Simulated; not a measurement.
# CdNi3N, a composed functional: a self-consistent calculation at fixed positions

Program: an electronic-structure code (development build), plane waves with its own PAW datasets. The cell matches entry 1563188 of the Crystallography Open Database, at 1.041 times its volume per atom.

## Input

Lengths are in Å, energies in eV and positions fractional. Keys for the starting density, mixing and convergence are left out.

```yaml
crystal:
  lattice:
    - [3.89982868, 0.0, 0.0]
    - [0.0, 3.89982868, 0.0]
    - [0.0, 0.0, 3.89982868]
  atoms:
    - { symbol: Cd, position: [0.0, 0.0, 0.0] }
    - { symbol: Ni, position: [0.0, 0.5, 0.5], spin: 2.0 }
    - { symbol: Ni, position: [0.5, 0.0, 0.5], spin: 2.0 }
    - { symbol: Ni, position: [0.5, 0.5, 0.0], spin: 2.0 }
    - { symbol: "N", position: [0.5, 0.5, 0.5] }
kpoints:
  mp_grid: { grid: [5, 5, 5], shift: [0, 0, 0] }
magnetization:
  spin_polarized: true
scf:
  occupations: { method: fermi_dirac }
hamiltonian:
  pseudopotentials: { kind: paw }
  xc:
    exchange: pbe
    correlation: pbe
    exx: { coeff: 0.141, omega: 0.238 }
basis:
  ecutwfc: 420
```

## Result

- Free energy: -26156.3498 eV per cell, -5231.2700 eV per atom (its zero depends on the PAW datasets)
- Energy extrapolated to zero smearing: -26156.3116 eV per cell
- Valence electrons: 79
- k-points at the start of the run: 10
- Spin: collinear, with every site's spin moment under 0.01 μB

Electrons near each atom are the smooth valence density's integral over a sphere (radii in Å: Cd 1.40, Ni 1.38, N 1.02). The spheres may overlap, only waves up to 11 Å⁻¹ are summed, and the values aren't ionic charges.

| Atom | Electrons |
|---|---|
| Cd 1 | 18.88 |
| Ni 2 | 17.99 |
| Ni 3 | 17.99 |
| Ni 4 | 17.99 |
| N 5 | 4.98 |

Long-wave Fourier components of the smooth valence density, as its integral over the cell times exp(-iG·r), in electrons:

| h k l | d, Å | Re | Im |
|---|---|---|---|
| 0 0 1 | 3.900 | -3.44 | 0.00 |
| 0 1 0 | 3.900 | -3.44 | 0.00 |
| 1 0 0 | 3.900 | -3.44 | 0.00 |
| 0 1 1 | 2.758 | 2.62 | 0.00 |
| 0 1 -1 | 2.758 | 2.62 | 0.00 |
| 1 0 1 | 2.758 | 2.62 | 0.00 |
| 1 0 -1 | 2.758 | 2.62 | 0.00 |
| 1 1 0 | 2.758 | 2.62 | 0.00 |
| 1 -1 0 | 2.758 | 2.62 | 0.00 |
| 1 1 1 | 2.252 | 42.6 | 0.00 |
| 1 1 -1 | 2.252 | 42.6 | 0.00 |
| 1 -1 1 | 2.252 | 42.6 | 0.00 |
| 1 -1 -1 | 2.252 | 42.6 | 0.00 |
| 0 0 2 | 1.950 | 41.8 | 0.00 |

This state isn't known to be the ground state.
